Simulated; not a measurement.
# HfSnMn, a composed functional: a self-consistent calculation at fixed positions

Program: an electronic-structure code (development build), plane waves with its own PAW datasets. The cell is a known structure type with other elements put in, then strained and with its atoms displaced. It was generated, and needn't be a real material.

## Input

Lengths are in Å, energies in eV and positions fractional. Keys for the starting density, mixing and convergence are left out.

```yaml
crystal:
  lattice:
    - [0.017594, 3.132377, 3.139312]
    - [3.164348, -0.002319, 3.159226]
    - [3.152944, 3.140887, 0.009084]
  atoms:
    - { symbol: Hf, position: [0.236516, 0.253725, 0.257711] }
    - { symbol: Sn, position: [0.992109, 0.003494, 0.996049] }
    - { symbol: Mn, position: [0.50008, 0.477045, 0.517239] }
kpoints:
  mp_grid: { grid: [5, 5, 5], shift: [0.5, 0.5, 0.5] }
magnetization:
  spin_polarized: false
scf:
  occupations: { method: fermi_dirac }
  lower_state_search: "off"
hamiltonian:
  pseudopotentials: { kind: paw }
  xc: { exchange: { pbe: 0.83, b88: 0.17 }, correlation: pbesol }
basis:
  ecutwfc: 420
```

## Result

- Free energy: -25680.6476 eV per cell, -8560.2159 eV per atom (its zero depends on the PAW datasets)
- Energy extrapolated to zero smearing: -25680.5745 eV per cell
- Valence electrons: 55
- k-points at the start of the run: 63
- Spin: not polarised

Electrons near each atom are the smooth valence density's integral over a sphere (radii in Å: Hf 1.40, Sn 1.40, Mn 1.40). The spheres may overlap, only waves up to 11 Å⁻¹ are summed, and the values aren't ionic charges.

| Atom | Electrons |
|---|---|
| Hf 1 | 24.31 |
| Sn 2 | 12.57 |
| Mn 3 | 14.46 |

Long-wave Fourier components of the smooth valence density, as its integral over the cell times exp(-iG·r), in electrons:

| h k l | d, Å | Re | Im |
|---|---|---|---|
| 0 1 0 | 3.643 | -2.45 | -21.3 |
| 1 1 1 | 3.640 | -2.36 | 19.5 |
| 0 0 1 | 3.626 | -2.99 | -17.9 |
| 1 0 0 | 3.613 | -0.49 | -18.8 |
| 0 1 1 | 3.150 | 1.29 | 1.71 |
| 1 1 0 | 3.145 | 1.17 | 0.67 |
| 1 0 1 | 3.138 | 1.16 | -1.20 |
| 1 2 1 | 2.236 | 28.0 | 1.54 |
| 1 1 2 | 2.225 | 27.9 | -0.63 |
| 0 1 -1 | 2.225 | 27.7 | 2.15 |
| 1 -1 0 | 2.221 | 27.7 | 0.69 |
| 2 1 1 | 2.217 | 27.7 | 2.22 |
| 1 0 -1 | 2.215 | 27.6 | 2.84 |
| 1 2 2 | 1.904 | -2.93 | -11.6 |

This state isn't known to be the ground state.
